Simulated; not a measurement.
# Co3IrMn2, r2SCAN: a self-consistent calculation at fixed positions

Program: an electronic-structure code (development build), plane waves with its own PAW datasets. The cell is a crystal's, with a point defect. It was generated, and needn't be a real material.

## Input

Lengths are in Å, energies in eV and positions fractional. Keys for the starting density, mixing and convergence are left out.

```yaml
crystal:
  lattice:
    - [-0.000334, 3.290015, 3.290151]
    - [3.28988, -7.1e-05, 3.289888]
    - [3.290299, 3.290171, -0.00049]
  atoms:
    - { symbol: Co, position: [0.616621, 0.630671, 0.613202] }
    - { symbol: Co, position: [0.131158, 0.611689, 0.665601] }
    - { symbol: Ir, position: [0.65613, 0.60013, 0.12321] }
    - { symbol: Co, position: [0.626535, 0.116351, 0.627041] }
    - { symbol: Mn, position: [0.00962, 0.005012, 0.992941] }
    - { symbol: Mn, position: [0.252436, 0.256926, 0.241853] }
kpoints:
  mp_grid: { grid: [5, 5, 5], shift: [0.0, 0.0, 0.0] }
magnetization:
  spin_polarized: false
scf:
  occupations: { method: fermi_dirac }
  lower_state_search: "off"
hamiltonian:
  pseudopotentials: { kind: paw }
  xc: r2scan
basis:
  ecutwfc: 500
```

## Result

- Free energy: -35146.6345 eV per cell, -5857.7724 eV per atom (its zero depends on the PAW datasets)
- Energy extrapolated to zero smearing: -35146.4231 eV per cell
- Valence electrons: 98
- k-points at the start of the run: 63
- Spin: not polarised

Electrons near each atom are the smooth valence density's integral over a sphere (radii in Å: Co 1.39, Ir 1.40, Mn 1.40). The spheres may overlap, only waves up to 11 Å⁻¹ are summed, and the values aren't ionic charges.

| Atom | Electrons |
|---|---|
| Co 1 | 17.50 |
| Co 2 | 17.62 |
| Ir 3 | 16.59 |
| Co 4 | 17.44 |
| Mn 5 | 14.49 |
| Mn 6 | 14.50 |

Long-wave Fourier components of the smooth valence density, as its integral over the cell times exp(-iG·r), in electrons:

| h k l | d, Å | Re | Im |
|---|---|---|---|
| 0 0 1 | 3.800 | -6.44 | 11.6 |
| 1 0 0 | 3.799 | -5.78 | 6.56 |
| 0 1 0 | 3.799 | -8.24 | 4.83 |
| 1 1 1 | 3.799 | -9.22 | -4.08 |
| 1 1 0 | 3.290 | -1.41 | 2.02 |
| 0 1 1 | 3.290 | -4.10 | -2.30 |
| 1 0 1 | 3.290 | 7.20 | -3.63 |
| 1 0 -1 | 2.327 | 21.0 | -2.49 |
| 0 1 -1 | 2.327 | 20.0 | -0.85 |
| 1 1 2 | 2.326 | 19.6 | -5.96 |
| 1 -1 0 | 2.326 | 13.2 | 0.44 |
| 2 1 1 | 2.326 | 13.8 | -1.41 |
| 1 2 1 | 2.326 | 13.5 | -3.10 |
| 1 1 -1 | 1.984 | 19.3 | -16.1 |

This state isn't known to be the ground state.
